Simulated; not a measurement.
# S2CuSc, a composed functional: a self-consistent calculation at fixed positions

Program: an electronic-structure code (development build), plane waves with its own PAW datasets. The cell is disordered. It was generated, and needn't be a real material.

## Input

Lengths are in Å, energies in eV and positions fractional. Keys for the starting density, mixing and convergence are left out.

```yaml
crystal:
  lattice:
    - [3.980969, 0.391157, 0.28576]
    - [-0.281522, 4.251434, 0.055271]
    - [-0.539437, 0.656661, 4.381455]
  atoms:
    - { symbol: S, position: [0.521399, 0.543238, 0.048461] }
    - { symbol: S, position: [0.4836, 0.245165, 0.63172] }
    - { symbol: Cu, position: [0.297839, 0.036886, 0.156569] }
    - { symbol: Sc, position: [0.970044, 0.688844, 0.638112] }
kpoints:
  mp_grid: { grid: [5, 4, 4], shift: [0.0, 0.0, 0.5] }
magnetization:
  spin_polarized: false
scf:
  occupations: { method: fermi_dirac }
  lower_state_search: "off"
hamiltonian:
  pseudopotentials: { kind: paw }
  xc: { exchange: r2scan, correlation: pbe }
basis:
  ecutwfc: 500
```

## Result

- Free energy: -10584.7480 eV per cell, -2646.1870 eV per atom (its zero depends on the PAW datasets)
- Energy extrapolated to zero smearing: -10584.7198 eV per cell
- Valence electrons: 42
- k-points at the start of the run: 40
- Spin: not polarised

Electrons near each atom are the smooth valence density's integral over a sphere (radii in Å: S 1.32, Cu 1.40, Sc 1.40). The spheres may overlap, only waves up to 11 Å⁻¹ are summed, and the values aren't ionic charges.

| Atom | Electrons |
|---|---|
| S 1 | 5.46 |
| S 2 | 5.41 |
| Cu 3 | 18.54 |
| Sc 4 | 9.27 |

Long-wave Fourier components of the smooth valence density, as the integral over the cell of the density times exp(-iG·r), in electrons:

| h k l | d, Å | Re | Im |
|---|---|---|---|
| 0 0 1 | 4.396 | 5.15 | -5.91 |
| 0 1 0 | 4.198 | 9.33 | 0.67 |
| 1 0 0 | 4.005 | -4.90 | -13.9 |
| 0 1 1 | 3.330 | 1.75 | -16.4 |
| 1 0 -1 | 3.024 | 5.18 | -15.0 |
| 1 1 0 | 2.956 | -8.65 | -5.85 |
| 1 0 1 | 2.901 | -18.9 | -0.80 |
| 1 -1 0 | 2.842 | 0.34 | -22.0 |
| 0 1 -1 | 2.808 | 11.8 | 9.40 |
| 1 -1 -1 | 2.561 | 7.57 | -2.01 |
| 1 1 1 | 2.560 | -14.8 | -8.65 |
| 1 1 -1 | 2.359 | 13.2 | -13.1 |
| 1 -1 1 | 2.244 | -4.60 | -3.12 |
| 0 0 2 | 2.198 | -4.63 | -17.7 |

This state isn't known to be the ground state.
